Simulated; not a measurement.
# S4Fe2, PBE: a self-consistent calculation at fixed positions

Program: an electronic-structure code (development build), plane waves with its own PAW datasets. The cell is a known structure type with other elements put in, at an estimated volume. It was generated, and needn't be a real material.

## Input

Lengths are in Å, energies in eV and positions fractional. Keys for the starting density, mixing and convergence are left out.

```yaml
crystal:
  lattice:
    - [3.577305, 0.0, 0.0]
    - [0.0, 3.577305, 0.0]
    - [0.0, 0.0, 7.309195]
  atoms:
    - { symbol: S, position: [0.0, 0.0, 0.0] }
    - { symbol: S, position: [0.5, 0.5, 0.0] }
    - { symbol: S, position: [0.5, 0.0, 0.63] }
    - { symbol: S, position: [0.0, 0.5, 0.37] }
    - { symbol: Fe, position: [0.5, 0.0, 0.27] }
    - { symbol: Fe, position: [0.0, 0.5, 0.73] }
kpoints:
  mp_grid: { grid: [5, 5, 3], shift: [0.0, 0.0, 0.0] }
magnetization:
  spin_polarized: false
scf:
  occupations: { method: tetrahedron }
  lower_state_search: "off"
hamiltonian:
  pseudopotentials: { kind: paw }
  xc: pbe
basis:
  ecutwfc: 420
```

## Result

- Free energy: -12565.9662 eV per cell, -2094.3277 eV per atom (its zero depends on the PAW datasets)
- Valence electrons: 56
- k-points at the start of the run: 12
- Spin: not polarised

Electrons near each atom are the smooth valence density's integral over a sphere (radii in Å: S 1.32, Fe 1.40). The spheres may overlap, only waves up to 11 Å⁻¹ are summed, and the values aren't ionic charges.

| Atom | Electrons |
|---|---|
| S 1 | 5.24 |
| S 2 | 5.24 |
| S 3 | 5.13 |
| S 4 | 5.13 |
| Fe 5 | 15.31 |
| Fe 6 | 15.31 |

Long-wave Fourier components of the smooth valence density, as its integral over the cell times exp(-iG·r), in electrons:

| h k l | d, Å | Re | Im |
|---|---|---|---|
| 0 0 1 | 7.309 | -0.59 | 0.00 |
| 0 0 2 | 3.655 | -18.1 | 0.00 |
| 0 1 1 | 3.213 | 0.00 | -19.3 |
| 0 1 -1 | 3.213 | 0.00 | 19.3 |
| 1 0 1 | 3.213 | 0.00 | 19.3 |
| 1 0 -1 | 3.213 | 0.00 | -19.3 |
| 0 1 2 | 2.556 | 0.00 | 1.44 |
| 0 1 -2 | 2.556 | 0.00 | -1.44 |
| 1 0 2 | 2.556 | 0.00 | -1.44 |
| 1 0 -2 | 2.556 | 0.00 | 1.44 |
| 1 1 0 | 2.530 | -20.4 | 0.00 |
| 1 -1 0 | 2.530 | -20.4 | 0.00 |
| 0 0 3 | 2.436 | 13.0 | 0.00 |
| 1 1 1 | 2.390 | 7.66 | 0.00 |

This state isn't known to be the ground state.
